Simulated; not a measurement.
# S2Na2Br6B2, r2SCAN: a self-consistent calculation at fixed positions

Program: an electronic-structure code (development build), plane waves with its own PAW datasets. The cell is a known structure type with other elements put in, at an estimated volume. It was generated, and needn't be a real material.

## Input

Lengths are in Å, energies in eV and positions fractional. Keys for the starting density, mixing and convergence are left out.

```yaml
crystal:
  lattice:
    - [6.505896, 0.0, 0.0]
    - [3.252948, -5.710636, 0.0]
    - [1.208352, 0.0, -7.071983]
  atoms:
    - { symbol: S, position: [0.0, 0.0, 0.0] }
    - { symbol: S, position: [0.0, 0.0, 0.5] }
    - { symbol: Na, position: [0.336, 0.328, 0.75] }
    - { symbol: Na, position: [0.664, 0.672, 0.25] }
    - { symbol: Br, position: [0.81533, 0.82252, 0.79396] }
    - { symbol: Br, position: [0.36215, 0.82252, 0.70604] }
    - { symbol: Br, position: [0.18467, 0.17748, 0.20604] }
    - { symbol: Br, position: [0.63785, 0.17748, 0.29396] }
    - { symbol: Br, position: [0.8206, 0.3588, 0.75] }
    - { symbol: Br, position: [0.1794, 0.6412, 0.25] }
    - { symbol: B, position: [0.6698, 0.6604, 0.75] }
    - { symbol: B, position: [0.3302, 0.3396, 0.25] }
kpoints:
  mp_grid: { grid: [3, 3, 3], shift: [0.0, 0.5, 0.5] }
magnetization:
  spin_polarized: false
scf:
  occupations: { method: fermi_dirac, width: 0.0228 }
  lower_state_search: "off"
hamiltonian:
  pseudopotentials: { kind: paw }
  xc: r2scan
basis:
  ecutwfc: 500
```

## Result

- Free energy: -21855.2077 eV per cell, -1821.2673 eV per atom (its zero depends on the PAW datasets)
- Energy extrapolated to zero smearing: -21855.2018 eV per cell
- Valence electrons: 78
- k-points at the start of the run: 10
- Spin: not polarised

Electrons near each atom are the smooth valence density's integral over a sphere (radii in Å: S 1.32, Na 1.40, Br 1.40, B 1.15). The spheres may overlap, only waves up to 11 Å⁻¹ are summed, and the values aren't ionic charges.

| Atom | Electrons |
|---|---|
| S 1 | 5.32 |
| S 2 | 5.32 |
| Na 3 | 8.09 |
| Na 4 | 8.09 |
| Br 5 | 6.41 |
| Br 6 | 6.41 |
| Br 7 | 6.41 |
| Br 8 | 6.41 |
| Br 9 | 6.51 |
| Br 10 | 6.51 |
| B 11 | 3.83 |
| B 12 | 3.83 |

Long-wave Fourier components of the smooth valence density, as its integral over the cell times exp(-iG·r), in electrons:

| h k l | d, Å | Re | Im |
|---|---|---|---|
| 0 1 0 | 5.711 | 2.56 | 0.00 |
| 1 0 0 | 5.592 | 1.26 | 0.00 |
| 1 1 0 | 5.592 | 1.26 | 0.00 |
| 1 0 1 | 4.738 | 1.76 | 0.00 |
| 1 1 1 | 4.738 | -1.76 | 0.00 |
| 0 1 1 | 4.443 | 0.78 | 0.00 |
| 0 1 -1 | 4.443 | -0.78 | 0.00 |
| 1 0 -1 | 4.103 | 2.52 | 0.00 |
| 1 1 -1 | 4.103 | -2.52 | 0.00 |
| 0 0 2 | 3.536 | -30.1 | 0.00 |
| 1 2 0 | 3.274 | 16.4 | 0.00 |
| 1 -1 0 | 3.274 | 16.4 | 0.00 |
| 1 0 2 | 3.209 | 7.54 | 0.00 |
| 1 1 2 | 3.209 | 7.54 | 0.00 |

This state isn't known to be the ground state.
